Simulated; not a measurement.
# Sr2Mo2O8, r2SCAN: a self-consistent calculation at fixed positions

Program: an electronic-structure code (development build), plane waves with its own PAW datasets. The cell matches entry 4001306 of the Crystallography Open Database, at 1.007 times its volume per atom.

## Input

Lengths are in Å, energies in eV and positions fractional. Keys for the starting density, mixing and convergence are left out.

```yaml
crystal:
  lattice:
    - [0.0, 5.423343, 0.0]
    - [5.423343, 0.0, 0.0]
    - [2.711672, 2.711672, -6.041416]
  atoms:
    - { symbol: Sr, position: [0.875, 0.625, 0.75] }
    - { symbol: Sr, position: [0.125, 0.375, 0.25] }
    - { symbol: Mo, position: [0.375, 0.125, 0.75] }
    - { symbol: Mo, position: [0.625, 0.875, 0.25] }
    - { symbol: O, position: [0.1579, 0.2806, 0.9134] }
    - { symbol: O, position: [0.7806, 0.9287, 0.4134] }
    - { symbol: O, position: [0.4287, 0.806, 0.9134] }
    - { symbol: O, position: [0.306, 0.6579, 0.4134] }
    - { symbol: O, position: [0.8421, 0.7194, 0.0866] }
    - { symbol: O, position: [0.2194, 0.0713, 0.5866] }
    - { symbol: O, position: [0.5713, 0.194, 0.0866] }
    - { symbol: O, position: [0.694, 0.3421, 0.5866] }
kpoints:
  mp_grid: { grid: [4, 4, 3], shift: [0.5, 0.5, 0.5] }
magnetization:
  spin_polarized: false
scf:
  occupations: { method: fermi_dirac, width: 0.131 }
  lower_state_search: "off"
hamiltonian:
  pseudopotentials: { kind: paw }
  xc: r2scan
basis:
  ecutwfc: 500
```

## Result

- Free energy: -21606.5471 eV per cell, -1800.5456 eV per atom (its zero depends on the PAW datasets)
- Energy extrapolated to zero smearing: -21606.5471 eV per cell
- Valence electrons: 96
- k-points at the start of the run: 24
- Spin: not polarised

Electrons near each atom are the smooth valence density's integral over a sphere (radii in Å: Sr 1.40, Mo 1.40, O 0.95). The spheres may overlap, only waves up to 11 Å⁻¹ are summed, and the values aren't ionic charges.

| Atom | Electrons |
|---|---|
| Sr 1 | 8.01 |
| Sr 2 | 8.01 |
| Mo 3 | 14.24 |
| Mo 4 | 14.24 |
| O 5 | 5.77 |
| O 6 | 5.77 |
| O 7 | 5.77 |
| O 8 | 5.77 |
| O 9 | 5.77 |
| O 10 | 5.77 |
| O 11 | 5.77 |
| O 12 | 5.77 |

Long-wave Fourier components of the smooth valence density, as its integral over the cell times exp(-iG·r), in electrons:

| h k l | d, Å | Re | Im |
|---|---|---|---|
| 0 1 0 | 4.948 | 10.6 | 0.00 |
| 0 1 1 | 4.948 | 10.6 | 0.00 |
| 1 0 0 | 4.948 | -10.6 | 0.00 |
| 1 0 1 | 4.948 | 10.6 | 0.00 |
| 1 -1 1 | 3.238 | 27.1 | 0.00 |
| 1 -1 -1 | 3.238 | -27.1 | 0.00 |
| 1 1 0 | 3.238 | -27.1 | 0.00 |
| 1 1 2 | 3.238 | 27.1 | 0.00 |
| 0 1 -1 | 3.233 | -12.2 | 0.00 |
| 1 0 -1 | 3.233 | -12.2 | 0.00 |
| 0 1 2 | 3.233 | -12.2 | 0.00 |
| 1 0 2 | 3.233 | 12.2 | 0.00 |
| 0 0 2 | 3.021 | -7.64 | 0.00 |
| 0 2 1 | 2.712 | 2.91 | 0.00 |

This state isn't known to be the ground state.
